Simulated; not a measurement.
# Y2In4P4, a composed functional: a self-consistent calculation at fixed positions

Program: an electronic-structure code (development build), plane waves with its own PAW datasets. The cell is a known structure type with other elements put in, then strained and with its atoms displaced. It was generated, and needn't be a real material.

## Input

Lengths are in Å, energies in eV and positions fractional. Keys for the starting density, mixing and convergence are left out.

```yaml
crystal:
  lattice:
    - [4.035722, -0.034765, 0.025319]
    - [-2.047968, 3.479664, -0.028799]
    - [0.109112, -0.080312, 17.198267]
  atoms:
    - { symbol: "Y", position: [0.953272, 0.021527, 0.004745] }
    - { symbol: "Y", position: [0.98884, 0.020798, 0.523499] }
    - { symbol: In, position: [0.663167, 0.338176, 0.172414] }
    - { symbol: In, position: [0.295652, 0.649626, 0.66552] }
    - { symbol: In, position: [0.732675, 0.405125, 0.325458] }
    - { symbol: In, position: [0.329673, 0.666496, 0.829153] }
    - { symbol: P, position: [0.284936, 0.635098, 0.107441] }
    - { symbol: P, position: [0.666449, 0.272466, 0.609689] }
    - { symbol: P, position: [0.377178, 0.666054, 0.386221] }
    - { symbol: P, position: [0.678127, 0.437184, 0.885243] }
kpoints:
  mp_grid: { grid: [5, 5, 1], shift: [0.5, 0.5, 0.0] }
magnetization:
  spin_polarized: false
scf:
  occupations: { method: fermi_dirac }
  lower_state_search: "off"
hamiltonian:
  pseudopotentials: { kind: paw }
  xc: { exchange: slater, correlation: lyp }
basis:
  ecutwfc: 420
```

## Result

- Free energy: -31842.2780 eV per cell, -3184.2278 eV per atom (its zero depends on the PAW datasets)
- Energy extrapolated to zero smearing: -31842.1928 eV per cell
- Valence electrons: 94
- k-points at the start of the run: 13
- Spin: not polarised

Electrons near each atom are the smooth valence density's integral over a sphere (radii in Å: Y 1.40, In 1.40, P 1.39). The spheres may overlap, only waves up to 11 Å⁻¹ are summed, and the values aren't ionic charges.

| Atom | Electrons |
|---|---|
| Y 1 | 8.85 |
| Y 2 | 8.96 |
| In 3 | 11.64 |
| In 4 | 11.73 |
| In 5 | 11.67 |
| In 6 | 11.69 |
| P 7 | 4.62 |
| P 8 | 4.87 |
| P 9 | 4.51 |
| P 10 | 4.67 |

Long-wave Fourier components of the smooth valence density, as its integral over the cell times exp(-iG·r), in electrons:

| h k l | d, Å | Re | Im |
|---|---|---|---|
| 0 0 1 | 17.197 | -0.10 | 0.92 |
| 0 0 2 | 8.598 | -3.94 | -3.93 |
| 0 0 3 | 5.732 | 0.89 | 4.97 |
| 0 0 4 | 4.299 | -13.9 | -6.61 |
| 1 -1 0 | 3.513 | -9.73 | 3.15 |
| 0 1 0 | 3.462 | -14.0 | 1.14 |
| 1 0 0 | 3.460 | -4.41 | 2.53 |
| 1 -1 1 | 3.452 | -19.2 | -0.22 |
| 0 0 5 | 3.439 | 2.29 | 1.37 |
| 1 -1 -1 | 3.431 | 21.3 | 0.78 |
| 0 1 -1 | 3.400 | 18.1 | -3.10 |
| 1 0 1 | 3.396 | 20.4 | 0.70 |
| 1 0 -1 | 3.388 | -23.4 | 1.09 |
| 0 1 1 | 3.388 | -18.2 | 2.74 |

This state isn't known to be the ground state.
